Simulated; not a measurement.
# Cu2O4Cs2, r2SCAN: a self-consistent calculation at fixed positions

Program: an electronic-structure code (development build), plane waves with its own PAW datasets. The cell matches entry 1527507 of the Crystallography Open Database, at 0.998 times its volume per atom.

## Input

Lengths are in Å, energies in eV and positions fractional. Keys for the starting density, mixing and convergence are left out.

```yaml
crystal:
  lattice:
    - [2.60802133, 6.09037931, 0.0]
    - [2.60802133, -6.09037931, 0.0]
    - [0.0, 0.0, -5.42588346]
  atoms:
    - { symbol: Cu, position: [0.0, 0.0, 0.75] }
    - { symbol: Cu, position: [0.0, 0.0, 0.25] }
    - { symbol: O, position: [0.103, 0.897, 0.0] }
    - { symbol: O, position: [0.897, 0.103, 0.5] }
    - { symbol: O, position: [0.897, 0.103, 0.0] }
    - { symbol: O, position: [0.103, 0.897, 0.5] }
    - { symbol: Cs, position: [0.319, 0.681, 0.75] }
    - { symbol: Cs, position: [0.681, 0.319, 0.25] }
kpoints:
  mp_grid: { grid: [4, 4, 4], shift: [0.5, 0.5, 0.0] }
magnetization:
  spin_polarized: false
scf:
  occupations: { method: fermi_dirac }
  lower_state_search: "off"
hamiltonian:
  pseudopotentials: { kind: paw }
  xc: r2scan
basis:
  ecutwfc: 500
```

## Result

- Free energy: -26907.2925 eV per cell, -3363.4116 eV per atom (its zero depends on the PAW datasets)
- Energy extrapolated to zero smearing: -26907.2915 eV per cell
- Valence electrons: 80
- k-points at the start of the run: 18
- Spin: not polarised

Electrons near each atom are the smooth valence density's integral over a sphere (radii in Å: Cu 1.40, O 0.95, Cs 1.40). The spheres may overlap, only waves up to 11 Å⁻¹ are summed, and the values aren't ionic charges.

| Atom | Electrons |
|---|---|
| Cu 1 | 19.75 |
| Cu 2 | 19.75 |
| O 3 | 5.63 |
| O 4 | 5.63 |
| O 5 | 5.63 |
| O 6 | 5.63 |
| Cs 7 | 6.70 |
| Cs 8 | 6.70 |

Long-wave Fourier components of the smooth valence density, as its integral over the cell times exp(-iG·r), in electrons:

| h k l | d, Å | Re | Im |
|---|---|---|---|
| 1 -1 0 | 6.090 | 32.6 | 0.00 |
| 0 1 0 | 4.795 | 46.3 | 0.00 |
| 1 0 0 | 4.795 | 46.3 | 0.00 |
| 1 -1 1 | 4.051 | -7.33 | 0.00 |
| 1 -1 -1 | 4.051 | 7.33 | 0.00 |
| 0 1 1 | 3.593 | -7.46 | 0.00 |
| 0 1 -1 | 3.593 | 7.46 | 0.00 |
| 1 0 1 | 3.593 | 7.46 | 0.00 |
| 1 0 -1 | 3.593 | -7.46 | 0.00 |
| 1 -2 0 | 3.204 | 29.2 | 0.00 |
| 2 -1 0 | 3.204 | 29.2 | 0.00 |
| 2 -2 0 | 3.045 | 12.2 | 0.00 |
| 1 -2 1 | 2.759 | -1.31 | 0.00 |
| 1 -2 -1 | 2.759 | 1.31 | 0.00 |

This state isn't known to be the ground state.
